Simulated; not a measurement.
# B4Sr2Cu2, r2SCAN: a self-consistent calculation at fixed positions

Program: an electronic-structure code (development build), plane waves with its own PAW datasets. The cell is a known structure type with other elements put in, at an estimated volume. It was generated, and needn't be a real material.

## Input

Lengths are in Å, energies in eV and positions fractional. Keys for the starting density, mixing and convergence are left out.

```yaml
crystal:
  lattice:
    - [3.817209, 0.0, 0.0]
    - [1.908604, -8.164817, 0.0]
    - [0.0, 0.0, -3.775445]
  atoms:
    - { symbol: B, position: [0.042, 0.916, 0.75] }
    - { symbol: B, position: [0.958, 0.084, 0.25] }
    - { symbol: Sr, position: [0.391, 0.218, 0.75] }
    - { symbol: Sr, position: [0.609, 0.782, 0.25] }
    - { symbol: B, position: [0.751, 0.498, 0.75] }
    - { symbol: B, position: [0.249, 0.502, 0.25] }
    - { symbol: Cu, position: [0.174, 0.652, 0.75] }
    - { symbol: Cu, position: [0.826, 0.348, 0.25] }
kpoints:
  mp_grid: { grid: [5, 3, 5], shift: [0.5, 0.5, 0.0] }
magnetization:
  spin_polarized: false
scf:
  occupations: { method: gaussian, width: 0.0716 }
  lower_state_search: "off"
hamiltonian:
  pseudopotentials: { kind: paw }
  xc: r2scan
basis:
  ecutwfc: 500
```

## Result

- Free energy: -20993.9853 eV per cell, -2624.2482 eV per atom (its zero depends on the PAW datasets)
- Energy extrapolated to zero smearing: -20993.9755 eV per cell
- Valence electrons: 70
- k-points at the start of the run: 24
- Spin: not polarised

Electrons near each atom are the smooth valence density's integral over a sphere (radii in Å: B 1.15, Sr 1.40, Cu 1.40). The spheres may overlap, only waves up to 11 Å⁻¹ are summed, and the values aren't ionic charges.

| Atom | Electrons |
|---|---|
| B 1 | 2.40 |
| B 2 | 2.40 |
| Sr 3 | 8.17 |
| Sr 4 | 8.17 |
| B 5 | 2.50 |
| B 6 | 2.50 |
| Cu 7 | 18.95 |
| Cu 8 | 18.95 |

Long-wave Fourier components of the smooth valence density, as its integral over the cell times exp(-iG·r), in electrons:

| h k l | d, Å | Re | Im |
|---|---|---|---|
| 0 1 0 | 8.165 | -18.3 | 0.00 |
| 0 2 0 | 4.082 | -16.7 | 0.00 |
| 1 0 0 | 3.717 | 9.08 | 0.00 |
| 1 1 0 | 3.717 | 9.08 | 0.00 |
| 0 1 1 | 3.427 | -16.2 | 0.00 |
| 0 1 -1 | 3.427 | 16.2 | 0.00 |
| 1 2 0 | 3.125 | -22.8 | 0.00 |
| 1 -1 0 | 3.125 | -22.8 | 0.00 |
| 0 2 1 | 2.772 | 27.7 | 0.00 |
| 0 2 -1 | 2.772 | -27.7 | 0.00 |
| 0 3 0 | 2.722 | 19.9 | 0.00 |
| 1 0 1 | 2.649 | 27.7 | 0.00 |
| 1 0 -1 | 2.649 | -27.7 | 0.00 |
| 1 1 1 | 2.649 | -27.7 | 0.00 |

This state isn't known to be the ground state.
